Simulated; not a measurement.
# O2FH, a composed functional: a self-consistent calculation at fixed positions

Program: an electronic-structure code (development build), plane waves with its own PAW datasets. The system is an isolated atom, molecule or cluster in a periodic box.

## Input

Lengths are in Å, energies in eV and positions fractional. Keys for the starting density, mixing and convergence are left out.

```yaml
crystal:
  lattice:
    - [12.795456, 0.0, 0.0]
    - [0.0, 12.589277, 0.0]
    - [0.0, 0.0, 13.000625]
  atoms:
    - { symbol: O, position: [0.44164062, 0.460192786, 0.478002153] }
    - { symbol: O, position: [0.473898882, 0.551126488, 0.45346605] }
    - { symbol: F, position: [0.467472752, 0.448873512, 0.565329113] }
    - { symbol: H, position: [0.55835938, 0.5401248, 0.434670887] }
kpoints:
  mp_grid: { grid: [1, 1, 1], shift: [0.0, 0.0, 0.0] }
magnetization:
  spin_polarized: false
scf:
  occupations: { method: gaussian, width: 0.1393 }
  lower_state_search: "off"
hamiltonian:
  pseudopotentials: { kind: paw }
  xc:
    exchange: { pbe: { weight: 1.0, kappa: 0.961, mu: 0.1471 } }
    correlation: pbesol
basis:
  ecutwfc: 420
```

## Result

- Free energy: -1936.1716 eV per cell, -484.0429 eV per atom (its zero depends on the PAW datasets)
- Energy extrapolated to zero smearing: -1936.1716 eV per cell
- Valence electrons: 20
- k-points at the start of the run: 1
- Spin: not polarised

Electrons near each atom are the smooth valence density's integral over a sphere (radii in Å: O 0.95, F 0.96, H 0.66). The spheres may overlap, only waves up to 11 Å⁻¹ are summed, and the values aren't ionic charges.

| Atom | Electrons |
|---|---|
| O 1 | 6.66 |
| O 2 | 6.08 |
| F 3 | 7.21 |
| H 4 | 0.76 |

Long-wave Fourier components of the smooth valence density, as its integral over the cell times exp(-iG·r), in electrons:

| h k l | d, Å | Re | Im |
|---|---|---|---|
| 0 0 1 | 13.001 | -18.7 | -0.10 |
| 1 0 0 | 12.796 | -18.9 | -4.25 |
| 0 1 0 | 12.589 | -18.7 | -1.52 |
| 1 0 1 | 9.119 | 17.7 | 4.06 |
| 1 0 -1 | 9.119 | 17.6 | 3.96 |
| 0 1 1 | 9.044 | 18.7 | 1.51 |
| 0 1 -1 | 9.044 | 16.2 | 1.30 |
| 1 1 0 | 8.974 | 17.0 | 5.38 |
| 1 -1 0 | 8.974 | 18.4 | 2.59 |
| 1 1 1 | 7.385 | -17.2 | -5.27 |
| 1 1 -1 | 7.385 | -14.6 | -4.83 |
| 1 -1 1 | 7.385 | -16.0 | -2.37 |
| 1 -1 -1 | 7.385 | -18.4 | -2.59 |
| 0 0 2 | 6.500 | 15.0 | 0.36 |

This state isn't known to be the ground state.
